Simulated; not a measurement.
# SrLa2As2, PBE: a self-consistent calculation at fixed positions

Program: an electronic-structure code (development build), plane waves with its own PAW datasets. The cell is a known structure type with other elements put in, at an estimated volume. It was generated, and needn't be a real material.

## Input

Lengths are in Å, energies in eV and positions fractional. Keys for the starting density, mixing and convergence are left out.

```yaml
crystal:
  lattice:
    - [2.178695, 3.77361, 0.0]
    - [-2.178695, 3.77361, 0.0]
    - [0.0, -2.51574, 9.233718]
  atoms:
    - { symbol: Sr, position: [0.0, 0.0, 0.0] }
    - { symbol: La, position: [0.2086, 0.2086, 0.6258] }
    - { symbol: La, position: [0.7914, 0.7914, 0.3742] }
    - { symbol: As, position: [0.40736, 0.40736, 0.22208] }
    - { symbol: As, position: [0.59264, 0.59264, 0.77792] }
kpoints:
  mp_grid: { grid: [5, 5, 2], shift: [0.5, 0.5, 0.0] }
magnetization:
  spin_polarized: false
scf:
  occupations: { method: fermi_dirac, width: 0.0147 }
  lower_state_search: "off"
hamiltonian:
  pseudopotentials: { kind: paw }
  xc: pbe
basis:
  ecutwfc: 420
```

## Result

- Free energy: -25761.3091 eV per cell, -5152.2618 eV per atom (its zero depends on the PAW datasets)
- Energy extrapolated to zero smearing: -25761.3066 eV per cell
- Valence electrons: 62
- k-points at the start of the run: 18
- Spin: not polarised

Electrons near each atom are the smooth valence density's integral over a sphere (radii in Å: Sr 1.40, La 1.40, As 1.40). The spheres may overlap, only waves up to 11 Å⁻¹ are summed, and the values aren't ionic charges.

| Atom | Electrons |
|---|---|
| Sr 1 | 8.02 |
| La 2 | 8.35 |
| La 3 | 8.35 |
| As 4 | 14.18 |
| As 5 | 14.18 |

Long-wave Fourier components of the smooth valence density, as its integral over the cell times exp(-iG·r), in electrons:

| h k l | d, Å | Re | Im |
|---|---|---|---|
| 0 0 1 | 9.234 | 0.35 | 0.00 |
| 0 0 2 | 4.617 | -17.1 | 0.00 |
| 0 1 0 | 3.739 | -10.6 | 0.00 |
| 1 1 -1 | 3.739 | -10.6 | 0.00 |
| 1 0 0 | 3.739 | -10.6 | 0.00 |
| 0 1 -1 | 3.641 | 5.44 | 0.00 |
| 1 1 0 | 3.641 | 5.44 | 0.00 |
| 1 0 -1 | 3.641 | 5.44 | 0.00 |
| 0 1 1 | 3.314 | -4.90 | 0.00 |
| 1 1 -2 | 3.314 | -4.90 | 0.00 |
| 1 0 1 | 3.314 | -4.90 | 0.00 |
| 0 1 -2 | 3.119 | 33.2 | 0.00 |
| 1 1 1 | 3.119 | 33.2 | 0.00 |
| 1 0 -2 | 3.119 | 33.2 | 0.00 |

This state isn't known to be the ground state.
